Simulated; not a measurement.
# O6CaBa2W, RPBE: a self-consistent calculation at fixed positions

Program: an electronic-structure code (development build), plane waves with its own PAW datasets. The cell is a slab in vacuum. It was generated, and needn't be a real material.

## Input

Lengths are in Å, energies in eV and positions fractional. Keys for the starting density, mixing and convergence are left out.

```yaml
crystal:
  lattice:
    - [5.79973, 0.0, 0.0]
    - [-0.175904, -5.924163, 0.0]
    - [0.0, 0.0, 19.40055478]
  atoms:
    - { symbol: O, position: [0.6541, 0.417572, 0.5548451] }
    - { symbol: O, position: [0.57732, 0.915411, 0.5618682] }
    - { symbol: O, position: [0.087187, 0.855466, 0.55673701] }
    - { symbol: O, position: [0.159554, 0.372922, 0.55007895] }
    - { symbol: Ca, position: [0.873971, 0.12216, 0.55186476] }
    - { symbol: Ba, position: [0.884337, 0.619673, 0.44381421] }
    - { symbol: Ba, position: [0.384088, 0.130564, 0.45122303] }
    - { symbol: W, position: [0.376168, 0.627937, 0.54546495] }
    - { symbol: O, position: [0.390776, 0.609115, 0.45689944] }
    - { symbol: O, position: [0.882581, 0.107137, 0.4381318] }
kpoints:
  mp_grid: { grid: [3, 3, 1], shift: [0.0, 0.5, 0.0] }
magnetization:
  spin_polarized: false
scf:
  occupations: { method: fermi_dirac }
  lower_state_search: "off"
hamiltonian:
  pseudopotentials: { kind: paw }
  xc: rpbe
efield:
  axis: 3
  dipole_correction: true
  amplitude: -0.256
basis:
  ecutwfc: 420
```

## Result

- Free energy: -27559.4780 eV per cell, -2755.9478 eV per atom (its zero depends on the PAW datasets)
- Energy extrapolated to zero smearing: -27559.4779 eV per cell
- Valence electrons: 80
- k-points at the start of the run: 5
- Spin: not polarised

Electrons near each atom are the smooth valence density's integral over a sphere (radii in Å: O 0.95, Ca 1.40, Ba 1.40, W 1.40). The spheres may overlap, only waves up to 11 Å⁻¹ are summed, and the values aren't ionic charges.

| Atom | Electrons |
|---|---|
| O 1 | 5.61 |
| O 2 | 5.63 |
| O 3 | 5.60 |
| O 4 | 5.68 |
| Ca 5 | 9.07 |
| Ba 6 | 7.36 |
| Ba 7 | 7.37 |
| W 8 | 13.03 |
| O 9 | 5.84 |
| O 10 | 5.54 |

Long-wave Fourier components of the smooth valence density, as the integral over the cell of the density times exp(-iG·r), in electrons:

| h k l | d, Å | Re | Im |
|---|---|---|---|
| 0 0 1 | 19.401 | -74.6 | 5.31 |
| 0 0 2 | 9.700 | 59.6 | -10.1 |
| 0 0 3 | 6.467 | -38.5 | 13.8 |
| 0 1 0 | 5.924 | -2.33 | 2.37 |
| 1 0 0 | 5.797 | -2.44 | -1.93 |
| 0 1 1 | 5.666 | 1.21 | -2.69 |
| 0 1 -1 | 5.666 | 3.81 | -1.87 |
| 1 0 1 | 5.554 | 3.57 | 0.69 |
| 1 0 -1 | 5.554 | 1.50 | 3.70 |
| 0 1 2 | 5.056 | -0.76 | 2.80 |
| 0 1 -2 | 5.056 | -5.24 | 1.25 |
| 1 0 2 | 4.976 | -4.55 | -0.38 |
| 1 0 -2 | 4.976 | -0.97 | -5.39 |
| 0 0 4 | 4.850 | 15.8 | -15.8 |

This state isn't known to be the ground state.
